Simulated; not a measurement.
# Mg4Sb4Sr2, a composed functional: a self-consistent calculation at fixed positions

Program: an electronic-structure code (development build), plane waves with its own PAW datasets. The cell is disordered. It was generated, and needn't be a real material.

## Input

Lengths are in Å, energies in eV and positions fractional. Keys for the starting density, mixing and convergence are left out.

```yaml
crystal:
  lattice:
    - [8.03491, -0.197591, 0.28757]
    - [-0.052825, 7.164095, -0.123174]
    - [-1.441621, -0.630618, 5.725839]
  atoms:
    - { symbol: Mg, position: [0.187351, 0.250232, 0.854645] }
    - { symbol: Mg, position: [0.800711, 0.192222, 0.648808] }
    - { symbol: Mg, position: [0.283607, 0.703835, 0.227966] }
    - { symbol: Mg, position: [0.969895, 0.597537, 0.826655] }
    - { symbol: Sb, position: [0.329453, 0.865853, 0.742352] }
    - { symbol: Sb, position: [0.950718, 0.492508, 0.307666] }
    - { symbol: Sb, position: [0.472548, 0.177836, 0.267812] }
    - { symbol: Sb, position: [0.661168, 0.782308, 0.475992] }
    - { symbol: Sr, position: [0.961142, 0.013107, 0.17858] }
    - { symbol: Sr, position: [0.569091, 0.504214, 0.924558] }
kpoints:
  mp_grid: { grid: [3, 3, 3], shift: [0.0, 0.5, 0.0] }
magnetization:
  spin_polarized: false
scf:
  occupations: { method: gaussian, width: 0.0562 }
  lower_state_search: "off"
hamiltonian:
  pseudopotentials: { kind: paw }
  xc: { exchange: slater, correlation: pbe }
basis:
  ecutwfc: 420
```

## Result

- Free energy: -39471.3238 eV per cell, -3947.1324 eV per atom (its zero depends on the PAW datasets)
- Energy extrapolated to zero smearing: -39471.3204 eV per cell
- Valence electrons: 120
- k-points at the start of the run: 14
- Spin: not polarised

Electrons near each atom are the smooth valence density's integral over a sphere (radii in Å: Mg 1.40, Sb 1.40, Sr 1.40). The spheres may overlap, only waves up to 11 Å⁻¹ are summed, and the values aren't ionic charges.

| Atom | Electrons |
|---|---|
| Mg 1 | 8.78 |
| Mg 2 | 8.81 |
| Mg 3 | 8.77 |
| Mg 4 | 8.82 |
| Sb 5 | 12.94 |
| Sb 6 | 12.99 |
| Sb 7 | 12.92 |
| Sb 8 | 12.95 |
| Sr 9 | 7.96 |
| Sr 10 | 8.00 |

Long-wave Fourier components of the smooth valence density, as its integral over the cell times exp(-iG·r), in electrons:

| h k l | d, Å | Re | Im |
|---|---|---|---|
| 1 0 0 | 7.857 | -0.13 | 0.00 |
| 0 1 0 | 7.100 | -2.82 | 6.31 |
| 0 0 1 | 5.762 | -3.56 | -4.05 |
| 1 -1 0 | 5.430 | -17.2 | -3.36 |
| 1 0 -1 | 5.199 | 1.21 | -18.4 |
| 1 1 0 | 5.120 | -11.0 | -10.9 |
| 0 1 -1 | 4.790 | -5.28 | -10.6 |
| 1 1 -1 | 4.361 | -6.63 | -2.81 |
| 1 0 1 | 4.239 | 8.19 | -14.8 |
| 0 1 1 | 4.213 | -8.97 | -4.30 |
| 1 -1 -1 | 4.046 | 13.0 | -10.9 |
| 2 0 0 | 3.929 | 5.74 | 12.6 |
| 1 -1 1 | 3.864 | 4.40 | -8.11 |
| 2 0 -1 | 3.621 | 4.22 | 20.1 |

This state isn't known to be the ground state.
